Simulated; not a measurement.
# B2N6Li2Ir2, r2SCAN: a self-consistent calculation at fixed positions

Program: an electronic-structure code (development build), plane waves with its own PAW datasets. The cell is a known structure type with other elements put in, at an estimated volume. It was generated, and needn't be a real material.

## Input

Lengths are in Å, energies in eV and positions fractional. Keys for the starting density, mixing and convergence are left out.

```yaml
crystal:
  lattice:
    - [1.885565, 3.828245, 2.492156]
    - [5.802527, 0.0, 0.0]
    - [-0.031327, 0.123116, -4.984312]
  atoms:
    - { symbol: B, position: [0.1958, 0.734, 0.9317] }
    - { symbol: B, position: [0.8042, 0.266, 0.0683] }
    - { symbol: "N", position: [0.3716, 0.8183, 0.8583] }
    - { symbol: "N", position: [0.6284, 0.1817, 0.1417] }
    - { symbol: "N", position: [0.2702, 0.6993, 0.2222] }
    - { symbol: "N", position: [0.7298, 0.3007, 0.7778] }
    - { symbol: Li, position: [0.434, 0.334, 0.367] }
    - { symbol: Li, position: [0.566, 0.666, 0.633] }
    - { symbol: Ir, position: [0.15638, 0.23398, 0.74216] }
    - { symbol: Ir, position: [0.84362, 0.76602, 0.25784] }
    - { symbol: "N", position: [0.0426, 0.322, 0.287] }
    - { symbol: "N", position: [0.9574, 0.678, 0.713] }
kpoints:
  mp_grid: { grid: [5, 4, 4], shift: [0.5, 0.0, 0.5] }
magnetization:
  spin_polarized: false
scf:
  occupations: { method: fermi_dirac }
  lower_state_search: "off"
hamiltonian:
  pseudopotentials: { kind: paw }
  xc: r2scan
basis:
  ecutwfc: 500
```

## Result

- Free energy: -26925.4108 eV per cell, -2243.7842 eV per atom (its zero depends on the PAW datasets)
- Energy extrapolated to zero smearing: -26925.3527 eV per cell
- Valence electrons: 76
- k-points at the start of the run: 40
- Spin: not polarised

Electrons near each atom are the smooth valence density's integral over a sphere (radii in Å: B 1.15, N 1.02, Li 1.40, Ir 1.40). The spheres may overlap, only waves up to 11 Å⁻¹ are summed, and the values aren't ionic charges.

| Atom | Electrons |
|---|---|
| B 1 | 5.83 |
| B 2 | 5.83 |
| N 3 | 5.17 |
| N 4 | 5.17 |
| N 5 | 5.20 |
| N 6 | 5.20 |
| Li 7 | 4.82 |
| Li 8 | 4.82 |
| Ir 9 | 15.90 |
| Ir 10 | 15.90 |
| N 11 | 5.17 |
| N 12 | 5.17 |

Long-wave Fourier components of the smooth valence density, as its integral over the cell times exp(-iG·r), in electrons:

| h k l | d, Å | Re | Im |
|---|---|---|---|
| 0 1 0 | 5.229 | -3.16 | 0.00 |
| 0 0 1 | 4.244 | 3.86 | 0.00 |
| 1 0 -1 | 4.150 | -17.5 | 0.00 |
| 1 1 0 | 4.080 | -9.41 | 0.00 |
| 1 0 0 | 3.889 | 11.6 | 0.00 |
| 0 1 1 | 3.726 | 17.4 | 0.00 |
| 1 1 -1 | 3.725 | -11.1 | 0.00 |
| 0 1 -1 | 2.986 | -8.43 | 0.00 |
| 1 -1 -1 | 2.921 | -7.12 | 0.00 |
| 1 2 0 | 2.804 | -10.3 | 0.00 |
| 1 -1 0 | 2.623 | 3.60 | 0.00 |
| 0 2 0 | 2.615 | -32.9 | 0.00 |
| 1 1 1 | 2.507 | 18.8 | 0.00 |
| 1 2 -1 | 2.506 | 4.52 | 0.00 |

This state isn't known to be the ground state.
